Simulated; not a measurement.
# Ti5Se8Tl, a composed functional: a self-consistent calculation at fixed positions

Program: an electronic-structure code (development build), plane waves with its own PAW datasets. The cell is strained, with displaced atoms. It was generated, and needn't be a real material.

## Input

Lengths are in Å, energies in eV and positions fractional. Keys for the starting density, mixing and convergence are left out.

```yaml
crystal:
  lattice:
    - [-0.014302, 3.43304, 0.029439]
    - [9.166271, -1.753983, 0.020981]
    - [2.135659, -0.081424, -8.512956]
  atoms:
    - { symbol: Ti, position: [0.093819, 0.308639, 0.511311] }
    - { symbol: Ti, position: [0.818548, 0.689481, 0.513112] }
    - { symbol: Ti, position: [0.822885, 0.607442, 0.841951] }
    - { symbol: Ti, position: [0.223027, 0.403281, 0.148315] }
    - { symbol: Se, position: [0.627334, 0.323773, 0.995093] }
    - { symbol: Se, position: [0.321997, 0.674472, 0.006988] }
    - { symbol: Se, position: [0.993372, 0.861647, 0.695688] }
    - { symbol: Se, position: [0.018624, 0.138058, 0.320315] }
    - { symbol: Ti, position: [0.525157, 0.003942, 0.490848] }
    - { symbol: Se, position: [0.250764, 0.5197, 0.672198] }
    - { symbol: Se, position: [0.702503, 0.477895, 0.347069] }
    - { symbol: Se, position: [0.610068, 0.156133, 0.677684] }
    - { symbol: Se, position: [0.449895, 0.825744, 0.314715] }
    - { symbol: Tl, position: [0.975525, 0.0016, 0.993851] }
kpoints:
  mp_grid: { grid: [5, 2, 2], shift: [0.0, 0.5, 0.0] }
magnetization:
  spin_polarized: false
scf:
  occupations: { method: fermi_dirac }
  lower_state_search: "off"
hamiltonian:
  pseudopotentials: { kind: paw }
  xc: { exchange: { b88: 0.2, rpbe: 0.8 }, correlation: lda }
basis:
  ecutwfc: 420
```

## Result

- Free energy: -68322.6523 eV per cell, -4880.1894 eV per atom (its zero depends on the PAW datasets)
- Energy extrapolated to zero smearing: -68322.5022 eV per cell
- Valence electrons: 201
- k-points at the start of the run: 10
- Spin: not polarised

Electrons near each atom are the smooth valence density's integral over a sphere (radii in Å: Ti 1.40, Se 1.40, Tl 1.40). The spheres may overlap, only waves up to 11 Å⁻¹ are summed, and the values aren't ionic charges.

| Atom | Electrons |
|---|---|
| Ti 1 | 11.25 |
| Ti 2 | 11.17 |
| Ti 3 | 11.38 |
| Ti 4 | 11.24 |
| Se 5 | 15.31 |
| Se 6 | 15.33 |
| Se 7 | 15.38 |
| Se 8 | 15.43 |
| Ti 9 | 11.37 |
| Se 10 | 15.41 |
| Se 11 | 15.35 |
| Se 12 | 15.39 |
| Se 13 | 15.24 |
| Tl 14 | 11.20 |

Long-wave Fourier components of the smooth valence density, as the integral over the cell of the density times exp(-iG·r), in electrons:

| h k l | d, Å | Re | Im |
|---|---|---|---|
| 0 1 0 | 8.893 | -11.8 | 0.78 |
| 0 0 1 | 8.520 | -18.5 | 2.94 |
| 0 1 1 | 7.053 | -23.8 | 1.60 |
| 0 1 -1 | 5.526 | -2.71 | 1.69 |
| 0 2 0 | 4.446 | 2.99 | -2.46 |
| 0 2 1 | 4.397 | 11.2 | 3.51 |
| 0 0 2 | 4.260 | 8.75 | 0.75 |
| 0 1 2 | 4.260 | -12.1 | -2.29 |
| 0 2 -1 | 3.604 | -20.3 | 0.90 |
| 0 1 -2 | 3.527 | 3.20 | -5.76 |
| 0 2 2 | 3.527 | -3.16 | 1.13 |
| 1 -1 0 | 3.373 | -1.50 | 6.41 |
| 1 0 0 | 3.368 | 0.93 | 4.98 |
| 1 -1 -1 | 3.205 | -16.9 | 0.58 |

This state isn't known to be the ground state.
